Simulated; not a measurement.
# Cu2F4, r2SCAN +U with spin-orbit coupling: a self-consistent calculation at fixed positions

Program: an electronic-structure code (development build), plane waves with its own PAW datasets. The cell is a known structure type with other elements put in, at an estimated volume. It was generated, and needn't be a real material.

## Input

Lengths are in Å, energies in eV and positions fractional. Keys for the starting density, mixing and convergence are left out.

```yaml
crystal:
  lattice:
    - [4.77396351, 0.0, 0.0]
    - [0.0, 4.77396351, 0.0]
    - [0.0, 0.0, 3.13817292]
  atoms:
    - { symbol: Cu, position: [0.0, 0.0, 0.0] }
    - { symbol: Cu, position: [0.5, 0.5, 0.5] }
    - { symbol: F, position: [0.304, 0.304, 0.0] }
    - { symbol: F, position: [0.696, 0.696, 0.0] }
    - { symbol: F, position: [0.804, 0.196, 0.5] }
    - { symbol: F, position: [0.196, 0.804, 0.5] }
kpoints:
  mp_grid: { grid: [4, 4, 6], shift: [0.0, 0.0, 0.0] }
magnetization:
  noncollinear: true
  spin_orbit: true
scf:
  occupations: { method: fermi_dirac }
hamiltonian:
  pseudopotentials: { kind: paw_fr }
  xc: r2scan
  hubbard:
    projectors: all-electron-ortho-atomic
    sites: [{ species: Cu, l: d, u_eff: 3.24 }]
basis:
  ecutwfc: 500
```

## Result

- Free energy: -16494.5247 eV per cell, -2749.0875 eV per atom (its zero depends on the PAW datasets)
- Energy extrapolated to zero smearing: -16494.4399 eV per cell
- Valence electrons: 66
- k-points at the start of the run: 24
- Spin: spinor wavefunctions, with every site's spin moment under 0.01 μB

Electrons near each atom are the smooth valence density's integral over a sphere (radii in Å: Cu 1.40, F 0.96). The spheres may overlap, only waves up to 11 Å⁻¹ are summed, and the values aren't ionic charges.

| Atom | Electrons |
|---|---|
| Cu 1 | 18.53 |
| Cu 2 | 18.53 |
| F 3 | 6.72 |
| F 4 | 6.72 |
| F 5 | 6.72 |
| F 6 | 6.72 |

Eigenvalues of the Hubbard occupation matrices (spin and orbital together):

- Cu 1 3d: 0.74 0.74 0.93 0.93 0.99 0.99 0.99 0.99 1.00 1.00
- Cu 2 3d: 0.74 0.74 0.93 0.93 0.99 0.99 0.99 0.99 1.00 1.00

Long-wave Fourier components of the smooth valence density, as its integral over the cell times exp(-iG·r), in electrons:

| h k l | d, Å | Re | Im |
|---|---|---|---|
| 1 1 0 | 3.376 | 32.7 | 0.00 |
| 1 -1 0 | 3.376 | 32.7 | 0.00 |
| 0 1 1 | 2.622 | 20.4 | 0.00 |
| 0 1 -1 | 2.622 | 20.4 | 0.00 |
| 1 0 1 | 2.622 | 20.4 | 0.00 |
| 1 0 -1 | 2.622 | 20.4 | 0.00 |
| 0 2 0 | 2.387 | 11.2 | 0.00 |
| 2 0 0 | 2.387 | 11.2 | 0.00 |
| 1 1 1 | 2.298 | -16.2 | 0.00 |
| 1 1 -1 | 2.298 | -16.2 | 0.00 |
| 1 -1 1 | 2.298 | 16.2 | 0.00 |
| 1 -1 -1 | 2.298 | 16.2 | 0.00 |
| 1 2 0 | 2.135 | 10.1 | 0.00 |
| 1 -2 0 | 2.135 | -10.1 | 0.00 |

A later search on this cell and these settings reached a state 251 meV per atom lower, so the state above isn't the ground state.
